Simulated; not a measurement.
# N2Pd4Pt3SeNd, r2SCAN: a self-consistent calculation at fixed positions

Program: an electronic-structure code (development build), plane waves with its own PAW datasets. The cell is a stack of two films. It was generated, and needn't be a real material.

## Input

Lengths are in Å, energies in eV and positions fractional. Keys for the starting density, mixing and convergence are left out.

```yaml
crystal:
  lattice:
    - [4.218981, -0.133613, 0.011194]
    - [-0.15665, 5.205886, -0.094919]
    - [0.019208, -0.138915, 7.531357]
  atoms:
    - { symbol: "N", position: [0.616922, 0.910642, 0.098071] }
    - { symbol: "N", position: [0.14714, 0.442919, 0.270381] }
    - { symbol: Pd, position: [0.363952, 0.292752, 0.082325] }
    - { symbol: Pd, position: [0.854274, 0.069741, 0.245356] }
    - { symbol: Pd, position: [0.934041, 0.592615, 0.099663] }
    - { symbol: Pd, position: [0.377787, 0.804198, 0.275767] }
    - { symbol: Pt, position: [0.905683, 0.773592, 0.557532] }
    - { symbol: Se, position: [0.941282, 0.297022, 0.526733] }
    - { symbol: Pt, position: [0.949159, 0.081182, 0.816343] }
    - { symbol: Pt, position: [0.464352, 0.118356, 0.528453] }
    - { symbol: Nd, position: [0.502857, 0.620248, 0.820286] }
kpoints:
  mp_grid: { grid: [4, 4, 3], shift: [0.5, 0.5, 0.0] }
magnetization:
  spin_polarized: false
scf:
  occupations: { method: gaussian, width: 0.098 }
  lower_state_search: standard
hamiltonian:
  pseudopotentials: { kind: paw }
  xc: r2scan
basis:
  ecutwfc: 500
```

## Result

- Free energy: -79136.9268 eV per cell, -7194.2661 eV per atom (its zero depends on the PAW datasets)
- Energy extrapolated to zero smearing: -79136.8776 eV per cell
- Valence electrons: 166
- k-points at the start of the run: 24
- Spin: not polarised

Electrons near each atom are the smooth valence density's integral over a sphere (radii in Å: N 1.02, Pd 1.40, Pt 1.40, Se 1.40, Nd 1.40). The spheres may overlap, only waves up to 11 Å⁻¹ are summed, and the values aren't ionic charges.

| Atom | Electrons |
|---|---|
| N 1 | 5.45 |
| N 2 | 5.13 |
| Pd 3 | 17.81 |
| Pd 4 | 18.45 |
| Pd 5 | 18.02 |
| Pd 6 | 18.27 |
| Pt 7 | 17.25 |
| Se 8 | 15.89 |
| Pt 9 | 17.07 |
| Pt 10 | 17.48 |
| Nd 11 | 11.64 |

Long-wave Fourier components of the smooth valence density, as its integral over the cell times exp(-iG·r), in electrons:

| h k l | d, Å | Re | Im |
|---|---|---|---|
| 0 0 1 | 7.527 | -5.44 | -21.1 |
| 0 1 0 | 5.196 | 16.6 | -6.24 |
| 0 1 -1 | 4.351 | -20.7 | 2.51 |
| 1 0 0 | 4.213 | 15.4 | 9.65 |
| 0 1 1 | 4.205 | -12.0 | 2.48 |
| 0 0 2 | 3.764 | 1.90 | -24.6 |
| 1 0 1 | 3.682 | -14.3 | -1.58 |
| 1 0 -1 | 3.671 | 2.73 | -11.8 |
| 1 -1 0 | 3.376 | 1.78 | 13.0 |
| 1 1 0 | 3.178 | -7.09 | 6.94 |
| 1 -1 1 | 3.111 | 21.4 | 22.6 |
| 0 1 -2 | 3.102 | -9.20 | -25.5 |
| 1 -1 -1 | 3.050 | 11.2 | -16.9 |
| 0 1 2 | 2.997 | -16.3 | -5.71 |

This state isn't known to be the ground state.
